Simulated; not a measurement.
# ZrGaNi2, a composed functional: a self-consistent calculation at fixed positions

Program: an electronic-structure code (development build), plane waves with its own PAW datasets. The cell matches entry 1522464 of the Crystallography Open Database, at 0.984 times its volume per atom.

## Input

Lengths are in Å, energies in eV and positions fractional. Keys for the starting density, mixing and convergence are left out.

```yaml
crystal:
  lattice:
    - [0.0, 3.03468, 3.03468]
    - [3.03468, 0.0, 3.03468]
    - [3.03468, 3.03468, 0.0]
  atoms:
    - { symbol: Zr, position: [0.5, 0.5, 0.5] }
    - { symbol: Ga, position: [0.0, 0.0, 0.0] }
    - { symbol: Ni, position: [0.25, 0.25, 0.25] }
    - { symbol: Ni, position: [0.75, 0.75, 0.75] }
kpoints:
  mp_grid: { grid: [5, 5, 5], shift: [0.0, 0.0, 0.0] }
magnetization:
  spin_polarized: false
scf:
  occupations: { method: fermi_dirac }
  lower_state_search: "off"
hamiltonian:
  pseudopotentials: { kind: paw }
  xc:
    exchange: { pbe: { weight: 1.0, kappa: 0.764, mu: 0.2621 } }
    correlation: pbesol
basis:
  ecutwfc: 420
```

## Result

- Free energy: -19747.0649 eV per cell, -4936.7662 eV per atom (its zero depends on the PAW datasets)
- Energy extrapolated to zero smearing: -19747.0090 eV per cell
- Valence electrons: 61
- k-points at the start of the run: 10
- Spin: not polarised

Electrons near each atom are the smooth valence density's integral over a sphere (radii in Å: Zr 1.40, Ga 1.40, Ni 1.38). The spheres may overlap, only waves up to 11 Å⁻¹ are summed, and the values aren't ionic charges.

| Atom | Electrons |
|---|---|
| Zr 1 | 10.33 |
| Ga 2 | 12.35 |
| Ni 3 | 17.87 |
| Ni 4 | 17.87 |

Long-wave Fourier components of the smooth valence density, as its integral over the cell times exp(-iG·r), in electrons:

| h k l | d, Å | Re | Im |
|---|---|---|---|
| 0 1 0 | 3.504 | 2.86 | 0.00 |
| 1 0 0 | 3.504 | 2.86 | 0.00 |
| 1 1 1 | 3.504 | 2.86 | 0.00 |
| 0 0 1 | 3.504 | 2.86 | 0.00 |
| 0 1 1 | 3.035 | -12.3 | 0.00 |
| 1 0 1 | 3.035 | -12.3 | 0.00 |
| 1 1 0 | 3.035 | -12.3 | 0.00 |
| 1 2 1 | 2.146 | 33.0 | 0.00 |
| 2 1 1 | 2.146 | 33.0 | 0.00 |
| 0 1 -1 | 2.146 | 33.0 | 0.00 |
| 1 0 -1 | 2.146 | 33.0 | 0.00 |
| 1 1 2 | 2.146 | 33.0 | 0.00 |
| 1 -1 0 | 2.146 | 33.0 | 0.00 |
| 0 2 1 | 1.830 | 3.84 | 0.00 |

This state isn't known to be the ground state.
